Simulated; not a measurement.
# H2C, revPBE: a self-consistent calculation at fixed positions

Program: an electronic-structure code (development build), plane waves with its own PAW datasets. The cell is a known structure type with other elements put in, at an estimated volume. It was generated, and needn't be a real material.

## Input

Lengths are in Å, energies in eV and positions fractional. Keys for the starting density, mixing and convergence are left out.

```yaml
crystal:
  lattice:
    - [0.0, 1.814183, 1.814183]
    - [1.814183, 0.0, 1.814183]
    - [1.814183, 1.814183, 0.0]
  atoms:
    - { symbol: H, position: [0.25, 0.25, 0.25] }
    - { symbol: H, position: [0.75, 0.75, 0.75] }
    - { symbol: C, position: [0.0, 0.0, 0.0] }
kpoints:
  mp_grid: { grid: [8, 8, 8], shift: [0.0, 0.0, 0.0] }
magnetization:
  spin_polarized: false
scf:
  occupations: { method: fermi_dirac }
  lower_state_search: "off"
hamiltonian:
  pseudopotentials: { kind: paw }
  xc: revpbe
basis:
  ecutwfc: 420
```

## Result

- Free energy: -277.8196 eV per cell, -92.6065 eV per atom (its zero depends on the PAW datasets)
- Energy extrapolated to zero smearing: -277.8095 eV per cell
- Valence electrons: 6
- k-points at the start of the run: 29
- Spin: not polarised

Electrons near each atom are the smooth valence density's integral over a sphere (radii in Å: H 0.66, C 1.06). The spheres may overlap, only waves up to 11 Å⁻¹ are summed, and the values aren't ionic charges.

| Atom | Electrons |
|---|---|
| H 1 | 0.66 |
| H 2 | 0.66 |
| C 3 | 3.67 |

Long-wave Fourier components of the smooth valence density, as the integral over the cell of the density times exp(-iG·r), in electrons:

| h k l | d, Å | Re | Im |
|---|---|---|---|
| 0 0 1 | 2.095 | 1.28 | 0.00 |
| 0 1 0 | 2.095 | 1.28 | 0.00 |
| 1 0 0 | 2.095 | 1.28 | 0.00 |
| 1 1 1 | 2.095 | 1.28 | 0.00 |
| 0 1 1 | 1.814 | 0.26 | 0.00 |
| 1 0 1 | 1.814 | 0.26 | 0.00 |
| 1 1 0 | 1.814 | 0.26 | 0.00 |
| 0 1 -1 | 1.283 | 0.46 | 0.00 |
| 1 0 -1 | 1.283 | 0.46 | 0.00 |
| 1 1 2 | 1.283 | 0.46 | 0.00 |
| 1 2 1 | 1.283 | 0.46 | 0.00 |
| 1 -1 0 | 1.283 | 0.46 | 0.00 |
| 2 1 1 | 1.283 | 0.46 | 0.00 |
| 0 1 2 | 1.094 | 0.03 | 0.00 |

This state isn't known to be the ground state.
